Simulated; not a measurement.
# Zr2S6, r2SCAN: a self-consistent calculation at fixed positions

Program: an electronic-structure code (development build), plane waves with its own PAW datasets. The cell is a known structure type with other elements put in, then strained and with its atoms displaced. It was generated, and needn't be a real material.

## Input

Lengths are in Å, energies in eV and positions fractional. Keys for the starting density, mixing and convergence are left out.

```yaml
crystal:
  lattice:
    - [4.803138, 0.016307, 0.052835]
    - [0.011136, 3.383865, -0.040168]
    - [-1.033089, -0.106905, 8.366846]
  atoms:
    - { symbol: Zr, position: [0.292169, 0.255843, 0.150875] }
    - { symbol: Zr, position: [0.709509, 0.761848, 0.849694] }
    - { symbol: S, position: [0.456112, 0.249317, 0.681827] }
    - { symbol: S, position: [0.529091, 0.748616, 0.321694] }
    - { symbol: S, position: [0.758163, 0.25963, 0.049654] }
    - { symbol: S, position: [0.240578, 0.755445, 0.94853] }
    - { symbol: S, position: [0.883195, 0.259669, 0.676395] }
    - { symbol: S, position: [0.104862, 0.746246, 0.327629] }
kpoints:
  mp_grid: { grid: [4, 5, 2], shift: [0.5, 0.5, 0.5] }
magnetization:
  spin_polarized: false
scf:
  occupations: { method: fermi_dirac }
  lower_state_search: "off"
hamiltonian:
  pseudopotentials: { kind: paw }
  xc: r2scan
basis:
  ecutwfc: 500
```

## Result

- Free energy: -13833.1931 eV per cell, -1729.1491 eV per atom (its zero depends on the PAW datasets)
- Energy extrapolated to zero smearing: -13833.1931 eV per cell
- Valence electrons: 60
- k-points at the start of the run: 20
- Spin: not polarised

Electrons near each atom are the smooth valence density's integral over a sphere (radii in Å: Zr 1.40, S 1.32). The spheres may overlap, only waves up to 11 Å⁻¹ are summed, and the values aren't ionic charges.

| Atom | Electrons |
|---|---|
| Zr 1 | 10.63 |
| Zr 2 | 10.67 |
| S 3 | 5.65 |
| S 4 | 5.69 |
| S 5 | 5.81 |
| S 6 | 5.80 |
| S 7 | 5.65 |
| S 8 | 5.62 |

Long-wave Fourier components of the smooth valence density, as its integral over the cell times exp(-iG·r), in electrons:

| h k l | d, Å | Re | Im |
|---|---|---|---|
| 0 0 1 | 8.376 | 13.3 | 0.15 |
| 1 0 0 | 4.773 | -5.79 | -0.11 |
| 1 0 -1 | 4.362 | 11.8 | 0.17 |
| 0 0 2 | 4.188 | -8.12 | 0.32 |
| 1 0 1 | 3.962 | -14.1 | 0.12 |
| 0 1 0 | 3.383 | -0.10 | 0.00 |
| 1 0 -2 | 3.338 | 8.91 | -0.03 |
| 0 1 -1 | 3.164 | 2.14 | -0.71 |
| 0 1 1 | 3.111 | -1.79 | 0.48 |
| 1 0 2 | 2.987 | -3.76 | 0.19 |
| 0 0 3 | 2.792 | 0.96 | -0.20 |
| 1 1 0 | 2.765 | -3.88 | 0.44 |
| 1 -1 0 | 2.755 | 3.52 | 0.16 |
| 1 1 -1 | 2.694 | -3.61 | 0.40 |

This state isn't known to be the ground state.
